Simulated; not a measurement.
# BaMg2Si2, LDA with spin-orbit coupling: a self-consistent calculation at fixed positions

Program: an electronic-structure code (development build), plane waves with its own PAW datasets. The cell is strained, with displaced atoms. It was generated, and needn't be a real material.

## Input

Lengths are in Å, energies in eV and positions fractional. Keys for the starting density, mixing and convergence are left out.

```yaml
crystal:
  lattice:
    - [-0.008171, 4.82634, 0.002455]
    - [4.806572, -0.008171, 0.004531]
    - [2.393798, 2.406157, -5.751447]
  atoms:
    - { symbol: Ba, position: [0.002308, 0.05469, 0.007529] }
    - { symbol: Mg, position: [0.803994, 0.301242, 0.505706] }
    - { symbol: Mg, position: [0.216759, 0.686826, 0.562503] }
    - { symbol: Si, position: [0.299951, 0.387347, 0.26094] }
    - { symbol: Si, position: [0.658528, 0.67992, 0.7543] }
kpoints:
  mp_grid: { grid: [4, 4, 3], shift: [0.0, 0.5, 0.5] }
magnetization:
  noncollinear: true
  spin_orbit: true
scf:
  occupations: { method: gaussian, width: 0.0284 }
hamiltonian:
  pseudopotentials: { kind: paw_fr }
  xc: lda
basis:
  ecutwfc: 420
```

## Result

- Free energy: -10805.0741 eV per cell, -2161.0148 eV per atom (its zero depends on the PAW datasets)
- Energy extrapolated to zero smearing: -10805.0741 eV per cell
- Valence electrons: 38
- k-points at the start of the run: 24
- Spin: spinor wavefunctions, with every site's spin moment under 0.01 μB

Electrons near each atom are the smooth valence density's integral over a sphere (radii in Å: Ba 1.40, Mg 1.40, Si 1.40). The spheres may overlap, only waves up to 11 Å⁻¹ are summed, and the values aren't ionic charges.

| Atom | Electrons |
|---|---|
| Ba 1 | 7.35 |
| Mg 2 | 9.10 |
| Mg 3 | 9.00 |
| Si 4 | 3.11 |
| Si 5 | 3.09 |

Long-wave Fourier components of the smooth valence density, as the integral over the cell of the density times exp(-iG·r), in electrons:

| h k l | d, Å | Re | Im |
|---|---|---|---|
| 0 0 1 | 5.755 | -10.0 | 3.33 |
| 1 0 0 | 4.452 | 8.35 | -0.66 |
| 1 0 1 | 4.449 | 0.07 | -0.27 |
| 0 1 0 | 4.438 | -3.12 | -1.60 |
| 0 1 1 | 4.432 | 4.76 | -1.79 |
| 1 -1 0 | 3.412 | -8.18 | 3.87 |
| 1 1 1 | 3.400 | -6.60 | 1.25 |
| 1 0 -1 | 3.005 | -0.66 | -0.36 |
| 1 0 2 | 3.002 | 3.39 | 0.23 |
| 0 1 -1 | 3.001 | 12.2 | 0.54 |
| 0 1 2 | 2.996 | 4.42 | -1.88 |
| 1 -1 1 | 2.935 | 16.4 | -3.24 |
| 1 -1 -1 | 2.934 | 16.4 | 2.50 |
| 1 1 0 | 2.930 | 13.3 | -1.38 |

This state isn't known to be the ground state.
